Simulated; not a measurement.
# O2Pa2Br6, Hartree-Fock: a self-consistent calculation at fixed positions

Program: an electronic-structure code (development build), plane waves with its own PAW datasets. The cell is strained, with displaced atoms. It was generated, and needn't be a real material.

## Input

Lengths are in Å, energies in eV and positions fractional. Keys for the starting density, mixing and convergence are left out.

```yaml
crystal:
  lattice:
    - [0.009642, 3.973771, 0.020271]
    - [8.465129, -1.965824, -0.295095]
    - [4.041806, -0.035434, -8.765386]
  atoms:
    - { symbol: O, position: [0.752125, 0.464021, 0.57093] }
    - { symbol: O, position: [0.274506, 0.533318, 0.42269] }
    - { symbol: Pa, position: [0.195201, 0.395443, 0.681083] }
    - { symbol: Pa, position: [0.815365, 0.603127, 0.308617] }
    - { symbol: Br, position: [0.340281, 0.662732, 0.737669] }
    - { symbol: Br, position: [0.679581, 0.341656, 0.242517] }
    - { symbol: Br, position: [0.609861, 0.231936, 0.939253] }
    - { symbol: Br, position: [0.383327, 0.766478, 0.068589] }
    - { symbol: Br, position: [0.038864, 0.087093, 0.648118] }
    - { symbol: Br, position: [0.941317, 0.912612, 0.350598] }
kpoints:
  mp_grid: { grid: [3, 2, 1], shift: [0, 0, 0] }
magnetization:
  spin_polarized: false
scf:
  occupations: { method: gaussian, width: 0.163 }
hamiltonian:
  pseudopotentials: { kind: paw }
  xc: hf
basis:
  ecutwfc: 420
```

## Result

The hybrid ran on the mesh above. Its free energy and density were then corrected to a 5×3×2 mesh, by adding the change that a PBE run showed between the two meshes.

- Free energy: -44568.9214 eV per cell, -4456.8921 eV per atom (its zero depends on the PAW datasets)
- Valence electrons: 80
- k-points at the start of the run: 4
- Spin: not polarised

Electrons near each atom are the smooth valence density's integral over a sphere (radii in Å: O 0.95, Pa 1.40, Br 1.40). The spheres may overlap, only waves up to 11 Å⁻¹ are summed, and the values aren't ionic charges.

| Atom | Electrons |
|---|---|
| O 1 | 5.98 |
| O 2 | 5.97 |
| Pa 3 | 9.30 |
| Pa 4 | 9.25 |
| Br 5 | 6.24 |
| Br 6 | 6.23 |
| Br 7 | 6.18 |
| Br 8 | 6.22 |
| Br 9 | 6.16 |
| Br 10 | 6.15 |

Long-wave Fourier components of the smooth valence density, as its integral over the cell times exp(-iG·r), in electrons:

| h k l | d, Å | Re | Im |
|---|---|---|---|
| 0 0 1 | 8.624 | -15.2 | -0.81 |
| 0 1 1 | 7.640 | 23.9 | 0.31 |
| 0 1 0 | 7.572 | -22.5 | -0.08 |
| 0 1 2 | 4.783 | -0.58 | -0.09 |
| 0 1 -1 | 4.733 | 0.79 | -0.71 |
| 0 0 2 | 4.312 | -9.07 | -1.82 |
| 0 2 1 | 4.237 | -19.0 | -0.58 |
| 1 0 0 | 3.852 | 1.55 | 0.48 |
| 1 -1 0 | 3.835 | -0.13 | 0.60 |
| 0 2 2 | 3.820 | 6.00 | 1.34 |
| 0 2 0 | 3.786 | 5.10 | 0.18 |
| 1 -1 -1 | 3.677 | 2.52 | -1.53 |
| 1 0 1 | 3.662 | 1.33 | 0.10 |
| 1 0 -1 | 3.388 | -20.3 | 0.47 |

This state isn't known to be the ground state.
